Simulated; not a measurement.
# Mn2F6Cs2, PBE +U: a self-consistent calculation at fixed positions

Program: an electronic-structure code (development build), plane waves with its own PAW datasets. The cell is a known structure type with other elements put in, at an estimated volume. It was generated, and needn't be a real material.

## Input

Lengths are in Å, energies in eV and positions fractional. Keys for the starting density, mixing and convergence are left out.

```yaml
crystal:
  lattice:
    - [4.29328515, 0.0, 0.0]
    - [0.0, 4.29328515, 0.0]
    - [0.0, 0.0, 8.5865703]
  atoms:
    - { symbol: Mn, position: [0.0, 0.0, 0.0], spin: 5.0 }
    - { symbol: Mn, position: [0.0, 0.0, 0.5], spin: -5.0 }
    - { symbol: F, position: [0.5, 0.0, 0.0] }
    - { symbol: F, position: [0.5, 0.0, 0.5] }
    - { symbol: F, position: [0.0, 0.5, 0.0] }
    - { symbol: F, position: [0.0, 0.5, 0.5] }
    - { symbol: F, position: [0.0, 0.0, 0.25] }
    - { symbol: F, position: [0.0, 0.0, 0.75] }
    - { symbol: Cs, position: [0.5, 0.5, 0.25] }
    - { symbol: Cs, position: [0.5, 0.5, 0.75] }
kpoints:
  mp_grid: { grid: [4, 4, 2], shift: [0.5, 0.5, 0.0] }
magnetization:
  spin_polarized: true
scf:
  occupations: { method: gaussian, width: 0.0318 }
hamiltonian:
  pseudopotentials: { kind: paw }
  xc: pbe
  hubbard:
    projectors: all-electron-ortho-atomic
    sites: [{ species: Mn, l: d, u_eff: 1.97 }]
basis:
  ecutwfc: 420
```

## Result

- Free energy: -23997.3427 eV per cell, -2399.7343 eV per atom (its zero depends on the PAW datasets)
- Energy extrapolated to zero smearing: -23997.3427 eV per cell
- Valence electrons: 90
- k-points at the start of the run: 6
- Spin: collinear
- Total spin moment of the cell: about 0.0 μB

Electrons near each atom are the smooth valence density's integral over a sphere (radii in Å: Mn 1.40, F 0.96, Cs 1.40). The spheres may overlap, only waves up to 11 Å⁻¹ are summed, and the values aren't ionic charges. The spin moments are the program's own, from other spheres that don't overlap.

| Atom | Electrons | Spin moment, μB |
|---|---|---|
| Mn 1 | 14.02 | 4.24 |
| Mn 2 | 14.02 | -4.24 |
| F 3 | 6.72 | 0.06 |
| F 4 | 6.72 | -0.06 |
| F 5 | 6.72 | 0.06 |
| F 6 | 6.72 | -0.06 |
| F 7 | 6.72 | 0.00 |
| F 8 | 6.72 | 0.00 |
| Cs 9 | 6.75 | 0.00 |
| Cs 10 | 6.75 | 0.00 |

Long-wave Fourier components of the smooth valence density, as its integral over the cell times exp(-iG·r), in electrons:

| h k l | d, Å | Re | Im |
|---|---|---|---|
| 0 0 2 | 4.293 | 26.5 | 0.00 |
| 0 1 0 | 4.293 | 26.5 | 0.00 |
| 1 0 0 | 4.293 | 26.5 | 0.00 |
| 0 1 2 | 3.036 | 15.8 | 0.00 |
| 0 1 -2 | 3.036 | 15.8 | 0.00 |
| 1 0 2 | 3.036 | 15.8 | 0.00 |
| 1 0 -2 | 3.036 | 15.8 | 0.00 |
| 1 1 0 | 3.036 | 15.8 | 0.00 |
| 1 -1 0 | 3.036 | 15.8 | 0.00 |
| 1 1 2 | 2.479 | -14.6 | 0.00 |
| 1 1 -2 | 2.479 | -14.6 | 0.00 |
| 1 -1 2 | 2.479 | -14.6 | 0.00 |
| 1 -1 -2 | 2.479 | -14.6 | 0.00 |
| 0 0 4 | 2.147 | 44.1 | 0.00 |

This state isn't known to be the ground state.
